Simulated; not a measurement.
# H6Cs2Be2, LDA: a self-consistent calculation at fixed positions

Program: an electronic-structure code (development build), plane waves with its own PAW datasets. The cell is strained, with displaced atoms. It was generated, and needn't be a real material.

## Input

Lengths are in Å, energies in eV and positions fractional. Keys for the starting density, mixing and convergence are left out.

```yaml
crystal:
  lattice:
    - [5.096062, -0.026586, -0.056041]
    - [-0.030962, 5.932227, 0.064976]
    - [-2.502011, 0.09431, 7.566613]
  atoms:
    - { symbol: H, position: [0.907193, 0.249027, 0.637137] }
    - { symbol: H, position: [0.090986, 0.749913, 0.359407] }
    - { symbol: Cs, position: [0.183021, 0.745014, 0.771531] }
    - { symbol: Cs, position: [0.829176, 0.253229, 0.232102] }
    - { symbol: H, position: [0.699821, 0.448995, 0.827838] }
    - { symbol: H, position: [0.300248, 0.954424, 0.170842] }
    - { symbol: H, position: [0.307761, 0.552033, 0.175498] }
    - { symbol: H, position: [0.697654, 0.048196, 0.82781] }
    - { symbol: Be, position: [0.761776, 0.250196, 0.760038] }
    - { symbol: Be, position: [0.22925, 0.749949, 0.237351] }
kpoints:
  mp_grid: { grid: [4, 3, 3], shift: [0.5, 0.0, 0.5] }
magnetization:
  spin_polarized: false
scf:
  occupations: { method: fermi_dirac }
  lower_state_search: "off"
hamiltonian:
  pseudopotentials: { kind: paw }
  xc: lda
basis:
  ecutwfc: 420
```

## Result

- Free energy: -11280.4750 eV per cell, -1128.0475 eV per atom (its zero depends on the PAW datasets)
- Energy extrapolated to zero smearing: -11280.4750 eV per cell
- Valence electrons: 28
- k-points at the start of the run: 18
- Spin: not polarised

Electrons near each atom are the smooth valence density's integral over a sphere (radii in Å: H 0.66, Cs 1.40, Be 1.31). The spheres may overlap, only waves up to 11 Å⁻¹ are summed, and the values aren't ionic charges.

| Atom | Electrons |
|---|---|
| H 1 | 0.67 |
| H 2 | 0.68 |
| Cs 3 | 6.67 |
| Cs 4 | 6.67 |
| H 5 | 0.68 |
| H 6 | 0.67 |
| H 7 | 0.68 |
| H 8 | 0.68 |
| Be 9 | 2.27 |
| Be 10 | 2.28 |

Long-wave Fourier components of the smooth valence density, as its integral over the cell times exp(-iG·r), in electrons:

| h k l | d, Å | Re | Im |
|---|---|---|---|
| 0 0 1 | 7.537 | 2.66 | -0.04 |
| 0 1 0 | 5.931 | -0.31 | -0.01 |
| 1 0 -1 | 4.835 | -4.62 | 0.28 |
| 1 0 0 | 4.821 | 5.64 | -0.16 |
| 0 1 1 | 4.711 | -6.12 | 0.09 |
| 0 1 -1 | 4.613 | 6.01 | 0.19 |
| 1 -1 -1 | 3.779 | -3.57 | 0.17 |
| 0 0 2 | 3.769 | -12.6 | 0.18 |
| 1 -1 0 | 3.746 | -11.6 | 0.29 |
| 1 1 0 | 3.736 | 11.4 | -0.23 |
| 1 1 -1 | 3.717 | 3.88 | -0.10 |
| 1 0 -2 | 3.587 | -3.05 | 0.10 |
| 1 0 1 | 3.570 | 0.69 | -0.43 |
| 0 1 2 | 3.212 | -2.04 | -0.05 |

This state isn't known to be the ground state.
